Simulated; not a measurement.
# Bi2F2NiI, PBEsol with spin-orbit coupling: a self-consistent calculation at fixed positions

Program: an electronic-structure code (development build), plane waves with its own PAW datasets. The cell is a crystal's, with a point defect. It was generated, and needn't be a real material.

## Input

Lengths are in Å, energies in eV and positions fractional. Keys for the starting density, mixing and convergence are left out.

```yaml
crystal:
  lattice:
    - [3.729835, 0.057834, -0.016352]
    - [0.057834, 3.747263, 0.078459]
    - [-0.028826, 0.138311, 6.832243]
  atoms:
    - { symbol: Bi, position: [0.008634, 0.478128, 0.138395] }
    - { symbol: Bi, position: [0.503325, 0.009762, 0.870384] }
    - { symbol: F, position: [0.998884, 0.997137, 0.989145] }
    - { symbol: F, position: [0.506187, 0.500884, 0.004307] }
    - { symbol: Ni, position: [0.019574, 0.503561, 0.656622], spin: 2, spin_axis: [-0.00422, 0.02024, 0.99979] }
    - { symbol: I, position: [0.50962, 0.012515, 0.33643] }
kpoints:
  mp_grid: { grid: [5, 5, 3], shift: [0.5, 0.5, 0.0] }
magnetization:
  noncollinear: true
  spin_orbit: true
scf:
  occupations: { method: fermi_dirac }
hamiltonian:
  pseudopotentials: { kind: paw_fr }
  xc: pbesol
basis:
  ecutwfc: 420
```

## Result

- Free energy: -39395.2248 eV per cell, -6565.8708 eV per atom (its zero depends on the PAW datasets)
- Energy extrapolated to zero smearing: -39395.1727 eV per cell
- Valence electrons: 79
- k-points at the start of the run: 75
- Spin: spinor wavefunctions, with every site's spin moment under 0.01 μB

Electrons near each atom are the smooth valence density's integral over a sphere (radii in Å: Bi 1.40, F 0.96, Ni 1.38, I 1.40). The spheres may overlap, only waves up to 11 Å⁻¹ are summed, and the values aren't ionic charges.

| Atom | Electrons |
|---|---|
| Bi 1 | 13.39 |
| Bi 2 | 13.37 |
| F 3 | 6.99 |
| F 4 | 6.99 |
| Ni 5 | 17.26 |
| I 6 | 15.27 |

Long-wave Fourier components of the smooth valence density, as its integral over the cell times exp(-iG·r), in electrons:

| h k l | d, Å | Re | Im |
|---|---|---|---|
| 0 0 1 | 6.828 | 13.1 | 1.08 |
| 0 1 0 | 3.744 | -3.01 | -2.38 |
| 1 0 0 | 3.728 | 2.95 | -1.17 |
| 0 0 2 | 3.414 | -1.79 | -2.84 |
| 0 1 1 | 3.341 | 1.08 | -8.56 |
| 1 0 -1 | 3.285 | -4.08 | -8.04 |
| 1 0 1 | 3.259 | -1.02 | 9.42 |
| 0 1 -1 | 3.227 | 4.12 | 7.12 |
| 1 1 0 | 2.684 | -25.6 | 3.03 |
| 1 -1 0 | 2.601 | -24.8 | 1.88 |
| 0 1 2 | 2.576 | 1.90 | 33.7 |
| 1 0 -2 | 2.530 | 0.75 | 31.3 |
| 1 1 1 | 2.517 | 10.9 | -4.18 |
| 1 0 2 | 2.506 | -3.89 | -29.8 |

This state isn't known to be the ground state.
